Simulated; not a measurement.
# SrAl2Ge2, r2SCAN: a self-consistent calculation at fixed positions

Program: an electronic-structure code (development build), plane waves with its own PAW datasets. The cell is a known structure type with other elements put in, then strained and with its atoms displaced. It was generated, and needn't be a real material.

## Input

Lengths are in Å, energies in eV and positions fractional. Keys for the starting density, mixing and convergence are left out.

```yaml
crystal:
  lattice:
    - [4.31104, 0.067164, -0.058782]
    - [-2.097354, 3.621047, 0.023541]
    - [-0.101022, -0.01161, 7.398226]
  atoms:
    - { symbol: Sr, position: [0.978716, 0.993975, 0.994432] }
    - { symbol: Al, position: [0.357963, 0.694836, 0.640391] }
    - { symbol: Al, position: [0.678538, 0.350418, 0.371125] }
    - { symbol: Ge, position: [0.343671, 0.663851, 0.2585] }
    - { symbol: Ge, position: [0.649925, 0.323532, 0.740248] }
kpoints:
  mp_grid: { grid: [5, 5, 3], shift: [0.5, 0.0, 0.5] }
magnetization:
  spin_polarized: false
scf:
  occupations: { method: fermi_dirac }
  lower_state_search: "off"
hamiltonian:
  pseudopotentials: { kind: paw }
  xc: r2scan
basis:
  ecutwfc: 500
```

## Result

- Free energy: -13243.8687 eV per cell, -2648.7737 eV per atom (its zero depends on the PAW datasets)
- Energy extrapolated to zero smearing: -13243.8655 eV per cell
- Valence electrons: 44
- k-points at the start of the run: 38
- Spin: not polarised

Electrons near each atom are the smooth valence density's integral over a sphere (radii in Å: Sr 1.40, Al 1.40, Ge 1.40). The spheres may overlap, only waves up to 11 Å⁻¹ are summed, and the values aren't ionic charges.

| Atom | Electrons |
|---|---|
| Sr 1 | 8.10 |
| Al 2 | 1.98 |
| Al 3 | 1.97 |
| Ge 4 | 13.12 |
| Ge 5 | 13.21 |

Long-wave Fourier components of the smooth valence density, as its integral over the cell times exp(-iG·r), in electrons:

| h k l | d, Å | Re | Im |
|---|---|---|---|
| 0 0 1 | 7.396 | 3.97 | 0.38 |
| 1 0 0 | 3.763 | -7.85 | 0.65 |
| 0 0 2 | 3.698 | -16.2 | 0.27 |
| 1 -1 0 | 3.661 | -4.91 | 0.70 |
| 0 1 0 | 3.653 | -5.59 | -0.10 |
| 1 0 -1 | 3.389 | 22.6 | 0.85 |
| 1 0 1 | 3.321 | -9.79 | 0.28 |
| 1 -1 -1 | 3.310 | -11.5 | 0.83 |
| 0 1 -1 | 3.279 | -11.0 | -0.72 |
| 0 1 1 | 3.272 | 23.1 | 1.26 |
| 1 -1 1 | 3.253 | 23.3 | 0.36 |
| 1 0 -2 | 2.671 | 13.0 | 0.29 |
| 1 -1 -2 | 2.631 | 13.3 | -0.20 |
| 1 0 2 | 2.605 | 15.3 | 1.16 |

This state isn't known to be the ground state.
